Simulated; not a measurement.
# PbOTb3, r2SCAN: a self-consistent calculation at fixed positions

Program: an electronic-structure code (development build), plane waves with its own PAW datasets. The cell is a known structure type with other elements put in, then strained and with its atoms displaced. It was generated, and needn't be a real material.

## Input

Lengths are in Å, energies in eV and positions fractional. Keys for the starting density, mixing and convergence are left out.

```yaml
crystal:
  lattice:
    - [5.062228, -0.072459, -0.004014]
    - [-0.072459, 4.936731, -0.03478]
    - [-0.004014, -0.03478, 5.08163]
  atoms:
    - { symbol: Pb, position: [0.988398, 0.984684, 0.988797] }
    - { symbol: O, position: [0.495058, 0.492752, 0.509276] }
    - { symbol: Tb, position: [0.995097, 0.521552, 0.499903], spin: 6.0 }
    - { symbol: Tb, position: [0.480891, 0.992535, 0.492973], spin: 6.0 }
    - { symbol: Tb, position: [0.504291, 0.50562, 0.992482], spin: 6.0 }
kpoints:
  mp_grid: { grid: [4, 4, 4], shift: [0.0, 0.5, 0.0] }
magnetization:
  spin_polarized: true
scf:
  occupations: { method: fermi_dirac }
hamiltonian:
  pseudopotentials: { kind: paw }
  xc: r2scan
basis:
  ecutwfc: 500
```

## Result

- Free energy: -42364.9532 eV per cell, -8472.9906 eV per atom (its zero depends on the PAW datasets)
- Energy extrapolated to zero smearing: -42364.8183 eV per cell
- Valence electrons: 77
- k-points at the start of the run: 32
- Spin: collinear
- Total spin moment of the cell: about 19.4 μB

Electrons near each atom are the smooth valence density's integral over a sphere (radii in Å: Pb 1.40, O 0.95, Tb 1.40). The spheres may overlap, only waves up to 11 Å⁻¹ are summed, and the values aren't ionic charges. The spin moments are the program's own, from other spheres that don't overlap.

| Atom | Electrons | Spin moment, μB |
|---|---|---|
| Pb 1 | 12.11 | -0.14 |
| O 2 | 5.66 | 0.00 |
| Tb 3 | 16.74 | 5.96 |
| Tb 4 | 16.75 | 5.97 |
| Tb 5 | 16.73 | 5.92 |

Long-wave Fourier components of the smooth valence density, as its integral over the cell times exp(-iG·r), in electrons:

| h k l | d, Å | Re | Im |
|---|---|---|---|
| 0 0 1 | 5.081 | -9.77 | 1.14 |
| 1 0 0 | 5.061 | -9.65 | -0.32 |
| 0 1 0 | 4.935 | -9.57 | 4.17 |
| 1 0 -1 | 3.589 | 0.78 | 2.04 |
| 1 -1 0 | 3.585 | 0.99 | -3.28 |
| 1 0 1 | 3.582 | 0.53 | 2.59 |
| 0 1 -1 | 3.565 | 0.68 | 0.01 |
| 0 1 1 | 3.516 | 0.60 | -1.68 |
| 1 1 0 | 3.483 | 0.86 | 0.24 |
| 1 -1 1 | 2.942 | 36.7 | 4.53 |
| 1 -1 -1 | 2.917 | 36.4 | 0.88 |
| 1 1 -1 | 2.888 | 36.1 | -0.92 |
| 1 1 1 | 2.858 | 35.4 | 2.59 |
| 0 0 2 | 2.541 | 40.0 | 2.23 |

A later search on this cell and these settings reached a state 1.1 meV per atom lower, so the state above isn't the ground state. An open f shell has many self-consistent states, and a run often ends in a higher one.
